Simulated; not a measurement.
# ErS2Tl, r2SCAN: a self-consistent calculation at fixed positions

Program: an electronic-structure code (development build), plane waves with its own PAW datasets. The cell is strained, with displaced atoms. It was generated, and needn't be a real material.

## Input

Lengths are in Å, energies in eV and positions fractional. Keys for the starting density, mixing and convergence are left out.

```yaml
crystal:
  lattice:
    - [2.014767, 3.440056, 0.019519]
    - [-1.943009, 3.398626, 0.001521]
    - [0.010069, -2.256621, 7.384213]
  atoms:
    - { symbol: Er, position: [0.93443, 0.999931, 0.958717] }
    - { symbol: S, position: [0.286507, 0.172509, 0.831348] }
    - { symbol: S, position: [0.676137, 0.658623, 0.172371] }
    - { symbol: Tl, position: [0.480805, 0.441028, 0.492616] }
kpoints:
  mp_grid: { grid: [5, 5, 3], shift: [0.5, 0.5, 0.5] }
magnetization:
  spin_polarized: true
scf:
  occupations: { method: fermi_dirac }
hamiltonian:
  pseudopotentials: { kind: paw }
  xc: r2scan
basis:
  ecutwfc: 500
```

## Result

- Free energy: -25375.0599 eV per cell, -6343.7650 eV per atom (its zero depends on the PAW datasets)
- Energy extrapolated to zero smearing: -25375.0597 eV per cell
- Valence electrons: 47
- k-points at the start of the run: 38
- Spin: collinear
- Total spin moment of the cell: about 3.0 μB

Electrons near each atom are the smooth valence density's integral over a sphere (radii in Å: Er 1.40, S 1.32, Tl 1.40). The spheres may overlap, only waves up to 11 Å⁻¹ are summed, and the values aren't ionic charges. The spin moments are the program's own, from other spheres that don't overlap.

| Atom | Electrons | Spin moment, μB |
|---|---|---|
| Er 1 | 20.17 | 2.93 |
| S 2 | 5.70 | 0.00 |
| S 3 | 5.37 | 0.01 |
| Tl 4 | 11.14 | 0.00 |

Long-wave Fourier components of the smooth valence density, as its integral over the cell times exp(-iG·r), in electrons:

| h k l | d, Å | Re | Im |
|---|---|---|---|
| 0 0 1 | 7.391 | 13.1 | 4.49 |
| 0 0 2 | 3.695 | 18.4 | 8.87 |
| 1 0 0 | 3.421 | 4.18 | 4.98 |
| 1 1 -1 | 3.376 | 7.65 | -1.43 |
| 0 1 0 | 3.353 | 7.96 | -3.01 |
| 1 0 -1 | 3.289 | 16.5 | 2.11 |
| 1 1 0 | 3.272 | 16.0 | 6.15 |
| 0 1 -1 | 3.250 | 17.0 | -4.38 |
| 1 0 1 | 2.947 | 21.3 | 10.3 |
| 1 1 -2 | 2.902 | 23.4 | 3.76 |
| 0 1 1 | 2.889 | 23.4 | 8.43 |
| 1 1 1 | 2.716 | 2.44 | 3.10 |
| 1 0 -2 | 2.712 | 4.47 | -1.96 |
| 0 1 -2 | 2.701 | 2.67 | -10.3 |

This state isn't known to be the ground state. An open f shell has many self-consistent states, and a run often ends in a higher one.
